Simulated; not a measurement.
# Rb4S6, PBE: a self-consistent calculation at fixed positions

Program: an electronic-structure code (development build), plane waves with its own PAW datasets. The cell is a known structure type with other elements put in, then strained and with its atoms displaced. It was generated, and needn't be a real material.

## Input

Lengths are in Å, energies in eV and positions fractional. Keys for the starting density, mixing and convergence are left out.

```yaml
crystal:
  lattice:
    - [3.811483, 5.271801, -0.001993]
    - [3.816826, -5.275667, 0.00631]
    - [-0.004383, 0.0061, -7.729986]
  atoms:
    - { symbol: Rb, position: [0.111819, 0.908807, 0.047284] }
    - { symbol: Rb, position: [0.901923, 0.071912, 0.542395] }
    - { symbol: S, position: [0.781668, 0.20425, 0.025408] }
    - { symbol: S, position: [0.206, 0.779925, 0.490322] }
    - { symbol: S, position: [0.071463, 0.415146, 0.168421] }
    - { symbol: S, position: [0.925825, 0.609121, 0.636673] }
    - { symbol: S, position: [0.587265, 0.966603, 0.182225] }
    - { symbol: S, position: [0.440756, 0.114588, 0.650591] }
    - { symbol: Rb, position: [0.566658, 0.389862, 0.344138] }
    - { symbol: Rb, position: [0.434488, 0.583476, 0.819875] }
kpoints:
  mp_grid: { grid: [3, 3, 3], shift: [0.0, 0.0, 0.5] }
magnetization:
  spin_polarized: false
scf:
  occupations: { method: fermi_dirac }
  lower_state_search: "off"
hamiltonian:
  pseudopotentials: { kind: paw }
  xc: pbe
basis:
  ecutwfc: 420
```

## Result

- Free energy: -18488.5660 eV per cell, -1848.8566 eV per atom (its zero depends on the PAW datasets)
- Energy extrapolated to zero smearing: -18488.5491 eV per cell
- Valence electrons: 72
- k-points at the start of the run: 14
- Spin: not polarised

Electrons near each atom are the smooth valence density's integral over a sphere (radii in Å: Rb 1.40, S 1.32). The spheres may overlap, only waves up to 11 Å⁻¹ are summed, and the values aren't ionic charges.

| Atom | Electrons |
|---|---|
| Rb 1 | 7.47 |
| Rb 2 | 7.48 |
| S 3 | 5.38 |
| S 4 | 5.18 |
| S 5 | 5.22 |
| S 6 | 5.30 |
| S 7 | 5.40 |
| S 8 | 5.14 |
| Rb 9 | 7.51 |
| Rb 10 | 7.45 |

Long-wave Fourier components of the smooth valence density, as its integral over the cell times exp(-iG·r), in electrons:

| h k l | d, Å | Re | Im |
|---|---|---|---|
| 0 0 1 | 7.730 | -3.02 | -1.97 |
| 0 1 0 | 6.184 | 3.63 | -1.87 |
| 1 0 0 | 6.178 | 0.58 | 0.48 |
| 1 -1 0 | 5.274 | -6.18 | -2.45 |
| 0 1 -1 | 4.833 | 6.32 | 2.13 |
| 1 0 1 | 4.826 | 3.26 | -3.23 |
| 1 0 -1 | 4.826 | -2.61 | -0.97 |
| 0 1 1 | 4.825 | -5.19 | -1.16 |
| 1 -1 1 | 4.360 | -1.47 | 9.53 |
| 1 -1 -1 | 4.353 | -0.94 | 1.80 |
| 0 0 2 | 3.865 | 4.59 | -10.4 |
| 1 1 0 | 3.814 | 13.8 | 4.69 |
| 1 1 -1 | 3.422 | -0.16 | -3.50 |
| 1 1 1 | 3.419 | 0.91 | -2.77 |

This state isn't known to be the ground state.
